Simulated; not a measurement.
# ZnWO6Sr2, PBE: a self-consistent calculation at fixed positions

Program: an electronic-structure code (development build), plane waves with its own PAW datasets. The cell is strained, with displaced atoms. It was generated, and needn't be a real material.

## Input

Lengths are in Å, energies in eV and positions fractional. Keys for the starting density, mixing and convergence are left out.

```yaml
crystal:
  lattice:
    - [-0.005087, 4.102902, 4.130683]
    - [4.139233, 0.027175, 4.098422]
    - [4.068449, 3.999856, 0.097959]
  atoms:
    - { symbol: Zn, position: [0.502362, 0.472063, 0.532891] }
    - { symbol: W, position: [0.985167, 0.040989, 0.981533] }
    - { symbol: O, position: [0.768675, 0.260553, 0.268053] }
    - { symbol: O, position: [0.265959, 0.74903, 0.276367] }
    - { symbol: O, position: [0.243417, 0.70247, 0.75758] }
    - { symbol: O, position: [0.720224, 0.275339, 0.730572] }
    - { symbol: O, position: [0.318841, 0.269374, 0.726508] }
    - { symbol: O, position: [0.739385, 0.736527, 0.246612] }
    - { symbol: Sr, position: [0.242386, 0.26848, 0.221699] }
    - { symbol: Sr, position: [0.742197, 0.789521, 0.695345] }
kpoints:
  mp_grid: { grid: [4, 4, 4], shift: [0.0, 0.0, 0.0] }
magnetization:
  spin_polarized: false
scf:
  occupations: { method: methfessel_paxton, width: 0.2876 }
  lower_state_search: "off"
hamiltonian:
  pseudopotentials: { kind: paw }
  xc: pbe
basis:
  ecutwfc: 420
```

## Result

- Free energy: -24196.8838 eV per cell, -2419.6884 eV per atom (its zero depends on the PAW datasets)
- Energy extrapolated to zero smearing: -24196.8946 eV per cell
- Valence electrons: 82
- k-points at the start of the run: 36
- Spin: not polarised

Electrons near each atom are the smooth valence density's integral over a sphere (radii in Å: Zn 1.40, W 1.40, O 0.95, Sr 1.40). The spheres may overlap, only waves up to 11 Å⁻¹ are summed, and the values aren't ionic charges.

| Atom | Electrons |
|---|---|
| Zn 1 | 14.19 |
| W 2 | 11.98 |
| O 3 | 5.63 |
| O 4 | 5.56 |
| O 5 | 5.60 |
| O 6 | 5.75 |
| O 7 | 5.81 |
| O 8 | 5.56 |
| Sr 9 | 8.03 |
| Sr 10 | 8.01 |

Long-wave Fourier components of the smooth valence density, as its integral over the cell times exp(-iG·r), in electrons:

| h k l | d, Å | Re | Im |
|---|---|---|---|
| 1 0 0 | 4.753 | -3.18 | 1.34 |
| 1 1 1 | 4.745 | -8.05 | 0.48 |
| 0 1 0 | 4.702 | -3.06 | -4.45 |
| 0 0 1 | 4.594 | -3.38 | 2.86 |
| 0 1 1 | 4.105 | 17.0 | -3.31 |
| 1 1 0 | 4.064 | 17.1 | 4.10 |
| 1 0 1 | 4.036 | 17.0 | -6.41 |
| 1 2 1 | 2.912 | 16.3 | -2.45 |
| 2 1 1 | 2.911 | 16.5 | 3.44 |
| 1 -1 0 | 2.906 | 14.6 | 1.74 |
| 1 0 -1 | 2.865 | 15.2 | 1.98 |
| 1 1 2 | 2.851 | 14.6 | 2.73 |
| 0 1 -1 | 2.818 | 12.8 | -0.03 |
| 0 2 1 | 2.486 | -0.87 | -2.95 |

This state isn't known to be the ground state.
